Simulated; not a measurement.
# Bi2K4Ag2, PBE: a self-consistent calculation at fixed positions

Program: an electronic-structure code (development build), plane waves with its own PAW datasets. The cell is a crystal's, with a point defect. It was generated, and needn't be a real material.

## Input

Lengths are in Å, energies in eV and positions fractional. Keys for the starting density, mixing and convergence are left out.

```yaml
crystal:
  lattice:
    - [5.29045, 4.008568, -0.06761]
    - [5.392438, -4.137087, -0.09178]
    - [0.095543, -0.018257, -6.233512]
  atoms:
    - { symbol: Bi, position: [0.20653, 0.780833, 0.796517] }
    - { symbol: Bi, position: [0.780386, 0.208861, 0.207709] }
    - { symbol: K, position: [0.488437, 0.480223, 0.99796] }
    - { symbol: Ag, position: [0.476889, 0.485046, 0.490759] }
    - { symbol: Ag, position: [0.693742, 0.938713, 0.732428] }
    - { symbol: K, position: [0.353978, 0.053146, 0.258716] }
    - { symbol: K, position: [0.965261, 0.673152, 0.244089] }
    - { symbol: K, position: [0.020869, 0.339985, 0.715299] }
kpoints:
  mp_grid: { grid: [3, 3, 3], shift: [0.5, 0.5, 0.5] }
magnetization:
  spin_polarized: false
scf:
  occupations: { method: fermi_dirac }
  lower_state_search: "off"
hamiltonian:
  pseudopotentials: { kind: paw }
  xc: pbe
basis:
  ecutwfc: 420
```

## Result

- Free energy: -46123.8607 eV per cell, -5765.4826 eV per atom (its zero depends on the PAW datasets)
- Energy extrapolated to zero smearing: -46123.8084 eV per cell
- Valence electrons: 104
- k-points at the start of the run: 14
- Spin: not polarised

Electrons near each atom are the smooth valence density's integral over a sphere (radii in Å: Bi 1.40, K 1.40, Ag 1.40). The spheres may overlap, only waves up to 11 Å⁻¹ are summed, and the values aren't ionic charges.

| Atom | Electrons |
|---|---|
| Bi 1 | 12.91 |
| Bi 2 | 12.96 |
| K 3 | 8.13 |
| Ag 4 | 17.99 |
| Ag 5 | 17.84 |
| K 6 | 7.85 |
| K 7 | 7.86 |
| K 8 | 7.84 |

Long-wave Fourier components of the smooth valence density, as the integral over the cell of the density times exp(-iG·r), in electrons:

| h k l | d, Å | Re | Im |
|---|---|---|---|
| 0 1 0 | 6.553 | -3.29 | 1.95 |
| 1 0 0 | 6.400 | -14.3 | 8.09 |
| 0 0 1 | 6.231 | -6.23 | 8.37 |
| 1 1 0 | 5.338 | 21.0 | 15.4 |
| 0 1 1 | 4.568 | -8.71 | 9.87 |
| 1 0 1 | 4.496 | 13.0 | 0.70 |
| 0 1 -1 | 4.465 | 26.6 | -6.08 |
| 1 0 -1 | 4.434 | 6.89 | 0.31 |
| 1 1 1 | 4.116 | -5.62 | -7.43 |
| 1 -1 0 | 4.072 | -3.26 | 9.02 |
| 1 1 -1 | 3.995 | 4.27 | 3.89 |
| 1 -1 -1 | 3.417 | 9.52 | -4.44 |
| 1 -1 1 | 3.400 | -34.0 | -2.88 |
| 1 2 0 | 3.291 | -35.4 | -1.19 |

This state isn't known to be the ground state.
